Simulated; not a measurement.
# Cu2Tm, a composed functional: a self-consistent calculation at fixed positions

Program: an electronic-structure code (development build), plane waves with its own PAW datasets. The cell is a crystal's, with a point defect. It was generated, and needn't be a real material.

## Input

Lengths are in Å, energies in eV and positions fractional. Keys for the starting density, mixing and convergence are left out.

```yaml
crystal:
  lattice:
    - [-0.007469, 3.161532, 3.395179]
    - [3.224799, -0.040861, 3.428571]
    - [3.198997, 3.169123, -0.015059]
  atoms:
    - { symbol: Cu, position: [0.262854, 0.258627, 0.257274] }
    - { symbol: Cu, position: [0.757572, 0.747103, 0.76889] }
    - { symbol: Tm, position: [0.49502, 0.494316, 0.512474] }
kpoints:
  mp_grid: { grid: [5, 5, 5], shift: [0.0, 0.5, 0.5] }
magnetization:
  spin_polarized: false
scf:
  occupations: { method: fermi_dirac }
  lower_state_search: "off"
hamiltonian:
  pseudopotentials: { kind: paw }
  xc: { exchange: b88, correlation: lda }
basis:
  ecutwfc: 420
```

## Result

- Free energy: -26356.3093 eV per cell, -8785.4364 eV per atom (its zero depends on the PAW datasets)
- Energy extrapolated to zero smearing: -26356.1042 eV per cell
- Valence electrons: 61
- k-points at the start of the run: 63
- Spin: not polarised

Electrons near each atom are the smooth valence density's integral over a sphere (radii in Å: Cu 1.40, Tm 1.40). The spheres may overlap, only waves up to 11 Å⁻¹ are summed, and the values aren't ionic charges.

| Atom | Electrons |
|---|---|
| Cu 1 | 18.35 |
| Cu 2 | 18.34 |
| Tm 3 | 20.90 |

Long-wave Fourier components of the smooth valence density, as its integral over the cell times exp(-iG·r), in electrons:

| h k l | d, Å | Re | Im |
|---|---|---|---|
| 0 1 0 | 3.813 | -18.9 | -0.61 |
| 0 0 1 | 3.772 | -16.4 | 1.29 |
| 1 0 0 | 3.763 | -18.1 | -0.52 |
| 1 1 1 | 3.749 | -17.1 | 0.12 |
| 1 1 0 | 3.419 | -13.8 | 3.68 |
| 0 1 1 | 3.216 | -13.5 | 2.32 |
| 1 0 1 | 3.185 | -13.3 | 3.61 |
| 1 2 1 | 2.349 | 38.6 | -4.31 |
| 0 1 -1 | 2.348 | 38.8 | 3.17 |
| 1 0 -1 | 2.336 | 38.8 | 1.92 |
| 2 1 1 | 2.314 | 38.0 | -5.47 |
| 1 -1 0 | 2.275 | 38.2 | -1.21 |
| 1 1 2 | 2.251 | 37.1 | -7.24 |
| 1 2 0 | 2.050 | -9.83 | -1.44 |

This state isn't known to be the ground state.
